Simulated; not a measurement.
# V4Zr2, a composed functional: a self-consistent calculation at fixed positions

Program: an electronic-structure code (development build), plane waves with its own PAW datasets. The cell is a known structure type with other elements put in, at an estimated volume. It was generated, and needn't be a real material.

## Input

Lengths are in Å, energies in eV and positions fractional. Keys for the starting density, mixing and convergence are left out.

```yaml
crystal:
  lattice:
    - [0.0, 3.713225, 3.713225]
    - [3.713225, 0.0, 3.713225]
    - [3.713225, 3.713225, 0.0]
  atoms:
    - { symbol: V, position: [0.625, 0.625, 0.625] }
    - { symbol: V, position: [0.125, 0.625, 0.625] }
    - { symbol: V, position: [0.625, 0.625, 0.125] }
    - { symbol: V, position: [0.625, 0.125, 0.625] }
    - { symbol: Zr, position: [0.0, 0.0, 0.0] }
    - { symbol: Zr, position: [0.25, 0.25, 0.25] }
kpoints:
  mp_grid: { grid: [4, 4, 4], shift: [0.0, 0.0, 0.0] }
magnetization:
  spin_polarized: false
scf:
  occupations: { method: fermi_dirac }
  lower_state_search: "off"
hamiltonian:
  pseudopotentials: { kind: paw }
  xc:
    exchange: { pbe: { weight: 1.0, kappa: 0.758, mu: 0.2465 } }
    correlation: pbesol
basis:
  ecutwfc: 420
```

## Result

- Free energy: -20109.6230 eV per cell, -3351.6038 eV per atom (its zero depends on the PAW datasets)
- Energy extrapolated to zero smearing: -20109.4205 eV per cell
- Valence electrons: 76
- k-points at the start of the run: 8
- Spin: not polarised

Electrons near each atom are the smooth valence density's integral over a sphere (radii in Å: V 1.40, Zr 1.40). The spheres may overlap, only waves up to 11 Å⁻¹ are summed, and the values aren't ionic charges.

| Atom | Electrons |
|---|---|
| V 1 | 12.37 |
| V 2 | 12.37 |
| V 3 | 12.37 |
| V 4 | 12.37 |
| Zr 5 | 10.09 |
| Zr 6 | 10.09 |

Long-wave Fourier components of the smooth valence density, as its integral over the cell times exp(-iG·r), in electrons:

| h k l | d, Å | Re | Im |
|---|---|---|---|
| 0 0 1 | 4.288 | -6.30 | 6.30 |
| 0 1 0 | 4.288 | -6.30 | 6.30 |
| 1 0 0 | 4.288 | -6.30 | 6.30 |
| 1 1 1 | 4.288 | -6.30 | -6.30 |
| 1 1 2 | 2.626 | 10.0 | 0.00 |
| 1 -1 0 | 2.626 | 10.0 | 0.00 |
| 0 1 -1 | 2.626 | 10.0 | 0.00 |
| 1 0 -1 | 2.626 | 10.0 | 0.00 |
| 1 2 1 | 2.626 | 10.0 | 0.00 |
| 2 1 1 | 2.626 | 10.0 | 0.00 |
| 0 2 1 | 2.239 | 13.0 | 13.0 |
| 1 2 2 | 2.239 | 13.0 | -13.0 |
| 1 -1 1 | 2.239 | 13.0 | -13.0 |
| 1 -1 -1 | 2.239 | 13.0 | 13.0 |

This state isn't known to be the ground state.
